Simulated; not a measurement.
# ThBa2Cu2S5, r2SCAN: a self-consistent calculation at fixed positions

Program: an electronic-structure code (development build), plane waves with its own PAW datasets. The cell matches entry 1562707 of the Crystallography Open Database, at 1.015 times its volume per atom.

## Input

Lengths are in Å, energies in eV and positions fractional. Keys for the starting density, mixing and convergence are left out.

```yaml
crystal:
  lattice:
    - [0.0, 4.136985, 0.0]
    - [6.815537, -2.068493, 0.0]
    - [-2.709741, 2.068493, -8.458933]
  atoms:
    - { symbol: Th, position: [0.0, 0.0, 0.0] }
    - { symbol: Ba, position: [0.17549, 0.65858, 0.3076] }
    - { symbol: Ba, position: [0.82451, 0.34142, 0.6924] }
    - { symbol: Cu, position: [0.55513, 0.81054, 0.70028] }
    - { symbol: Cu, position: [0.44487, 0.18946, 0.29972] }
    - { symbol: S, position: [0.14893, 0.9839, 0.68604] }
    - { symbol: S, position: [0.85107, 0.0161, 0.31396] }
    - { symbol: S, position: [0.38445, 0.70392, 0.93502] }
    - { symbol: S, position: [0.61555, 0.29608, 0.06498] }
    - { symbol: S, position: [0.5, 0.5, 0.5] }
kpoints:
  mp_grid: { grid: [5, 3, 2], shift: [0.0, 0.5, 0.5] }
magnetization:
  spin_polarized: false
scf:
  occupations: { method: methfessel_paxton, width: 0.0134 }
  lower_state_search: "off"
hamiltonian:
  pseudopotentials: { kind: paw }
  xc: r2scan
basis:
  ecutwfc: 500
```

## Result

- Free energy: -42983.1544 eV per cell, -4298.3154 eV per atom (its zero depends on the PAW datasets)
- Energy extrapolated to zero smearing: -42983.1544 eV per cell
- Valence electrons: 100
- k-points at the start of the run: 15
- Spin: not polarised

Electrons near each atom are the smooth valence density's integral over a sphere (radii in Å: Th 1.40, Ba 1.40, Cu 1.40, S 1.32). The spheres may overlap, only waves up to 11 Å⁻¹ are summed, and the values aren't ionic charges.

| Atom | Electrons |
|---|---|
| Th 1 | 8.54 |
| Ba 2 | 7.36 |
| Ba 3 | 7.36 |
| Cu 4 | 18.62 |
| Cu 5 | 18.62 |
| S 6 | 5.45 |
| S 7 | 5.45 |
| S 8 | 5.43 |
| S 9 | 5.43 |
| S 10 | 5.51 |

Long-wave Fourier components of the smooth valence density, as the integral over the cell of the density times exp(-iG·r), in electrons:

| h k l | d, Å | Re | Im |
|---|---|---|---|
| 0 0 1 | 8.459 | -6.88 | 0.00 |
| 0 1 0 | 6.491 | 16.2 | 0.00 |
| 0 1 -1 | 6.131 | 30.5 | 0.00 |
| 0 1 1 | 4.526 | -20.1 | 0.00 |
| 0 0 2 | 4.229 | -24.4 | 0.00 |
| 0 1 -2 | 4.173 | -17.1 | 0.00 |
| 1 0 0 | 3.920 | -24.9 | 0.00 |
| 1 -1 1 | 3.920 | -24.9 | 0.00 |
| 1 0 1 | 3.763 | -0.79 | 0.00 |
| 1 -1 0 | 3.763 | -0.79 | 0.00 |
| 0 2 -1 | 3.396 | 29.1 | 0.00 |
| 1 0 -1 | 3.381 | 19.9 | 0.00 |
| 1 -1 2 | 3.381 | 19.9 | 0.00 |
| 0 2 0 | 3.245 | -16.5 | 0.00 |

This state isn't known to be the ground state.
